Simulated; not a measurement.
# Re2Si4, PBE: a self-consistent calculation at fixed positions

Program: an electronic-structure code (development build), plane waves with its own PAW datasets. The cell is a known structure type with other elements put in, then strained and with its atoms displaced. It was generated, and needn't be a real material.

## Input

Lengths are in Å, energies in eV and positions fractional. Keys for the starting density, mixing and convergence are left out.

```yaml
crystal:
  lattice:
    - [3.062402, -0.080539, 0.018223]
    - [-0.080539, 3.037436, -0.004472]
    - [0.045949, -0.011276, 7.934154]
  atoms:
    - { symbol: Re, position: [0.698376, 0.735618, 0.731815] }
    - { symbol: Re, position: [0.233068, 0.226395, 0.271616] }
    - { symbol: Si, position: [0.261056, 0.269018, 0.893528] }
    - { symbol: Si, position: [0.708642, 0.764712, 0.094497] }
    - { symbol: Si, position: [0.72391, 0.742534, 0.414917] }
    - { symbol: Si, position: [0.223351, 0.257317, 0.600516] }
kpoints:
  mp_grid: { grid: [6, 6, 3], shift: [0.0, 0.5, 0.0] }
magnetization:
  spin_polarized: false
scf:
  occupations: { method: fermi_dirac }
  lower_state_search: "off"
hamiltonian:
  pseudopotentials: { kind: paw }
  xc: pbe
basis:
  ecutwfc: 420
```

## Result

- Free energy: -24278.4052 eV per cell, -4046.4009 eV per atom (its zero depends on the PAW datasets)
- Energy extrapolated to zero smearing: -24278.3663 eV per cell
- Valence electrons: 46
- k-points at the start of the run: 54
- Spin: not polarised

Electrons near each atom are the smooth valence density's integral over a sphere (radii in Å: Re 1.40, Si 1.40). The spheres may overlap, only waves up to 11 Å⁻¹ are summed, and the values aren't ionic charges.

| Atom | Electrons |
|---|---|
| Re 1 | 14.51 |
| Re 2 | 14.27 |
| Si 3 | 4.12 |
| Si 4 | 3.84 |
| Si 5 | 4.39 |
| Si 6 | 4.59 |

Long-wave Fourier components of the smooth valence density, as the integral over the cell of the density times exp(-iG·r), in electrons:

| h k l | d, Å | Re | Im |
|---|---|---|---|
| 0 0 1 | 7.934 | -3.62 | 0.51 |
| 0 0 2 | 3.967 | -17.7 | 0.38 |
| 1 0 0 | 3.059 | -2.26 | -0.45 |
| 0 1 0 | 3.034 | 0.33 | 0.06 |
| 1 0 1 | 2.865 | -13.1 | -2.93 |
| 1 0 -1 | 2.843 | 12.9 | 3.25 |
| 0 1 -1 | 2.836 | 13.2 | 2.17 |
| 0 1 1 | 2.832 | -13.3 | -1.88 |
| 0 0 3 | 2.645 | 5.14 | -0.28 |
| 1 0 2 | 2.436 | 4.42 | 0.96 |
| 0 1 -2 | 2.413 | -3.47 | -0.28 |
| 1 0 -2 | 2.409 | -1.76 | -0.21 |
| 0 1 2 | 2.407 | 2.77 | 0.32 |
| 1 -1 0 | 2.213 | 11.8 | 1.23 |

This state isn't known to be the ground state.
